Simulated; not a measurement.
# WC, a composed functional: a self-consistent calculation at fixed positions

Program: an electronic-structure code (development build), plane waves with its own PAW datasets. The cell matches entry 2100648 of the Crystallography Open Database, at 0.993 times its volume per atom.

## Input

Lengths are in Å, energies in eV and positions fractional. Keys for the starting density, mixing and convergence are left out.

```yaml
crystal:
  lattice:
    - [1.441506, 2.496759, 0.0]
    - [-1.441506, 2.496759, 0.0]
    - [0.0, 0.0, 2.814379]
  atoms:
    - { symbol: W, position: [0.0, 0.0, 0.0] }
    - { symbol: C, position: [0.6667, 0.6666, 0.5] }
kpoints:
  mp_grid: { grid: [5, 5, 4], shift: [0, 0, 0] }
magnetization:
  spin_polarized: false
scf:
  occupations: { method: fermi_dirac }
hamiltonian:
  pseudopotentials: { kind: paw }
  xc:
    exchange: pbe
    correlation: pbe
    exx: { coeff: 0.339, omega: 0.288 }
basis:
  ecutwfc: 420
```

## Result

The hybrid ran on the mesh above. Its free energy and density were then corrected to a 7×7×6 mesh, by adding the change that a PBE run showed between the two meshes.

- Free energy: -10637.4433 eV per cell, -5318.7217 eV per atom (its zero depends on the PAW datasets)
- Valence electrons: 18
- k-points at the start of the run: 27
- Spin: not polarised

Electrons near each atom are the smooth valence density's integral over a sphere (radii in Å: W 1.40, C 1.06). The spheres may overlap, only waves up to 11 Å⁻¹ are summed, and the values aren't ionic charges.

| Atom | Electrons |
|---|---|
| W 1 | 13.06 |
| C 2 | 4.17 |

Long-wave Fourier components of the smooth valence density, as its integral over the cell times exp(-iG·r), in electrons:

| h k l | d, Å | Re | Im |
|---|---|---|---|
| 0 0 1 | 2.814 | 4.53 | 0.00 |
| 0 1 0 | 2.497 | 4.75 | 1.60 |
| 1 0 0 | 2.497 | 4.76 | 1.60 |
| 1 1 0 | 2.497 | 4.76 | -1.60 |
| 0 1 1 | 1.868 | 3.80 | -0.90 |
| 0 1 -1 | 1.868 | 3.80 | -0.90 |
| 1 0 1 | 1.868 | 3.80 | -0.90 |
| 1 0 -1 | 1.868 | 3.80 | -0.90 |
| 1 1 1 | 1.868 | 3.80 | 0.90 |
| 1 1 -1 | 1.868 | 3.80 | 0.90 |
| 1 2 0 | 1.442 | 1.96 | 0.00 |
| 1 -1 0 | 1.442 | 1.96 | 0.00 |
| 2 1 0 | 1.442 | 1.96 | 0.00 |
| 0 0 2 | 1.407 | 1.77 | 0.00 |

This state isn't known to be the ground state.
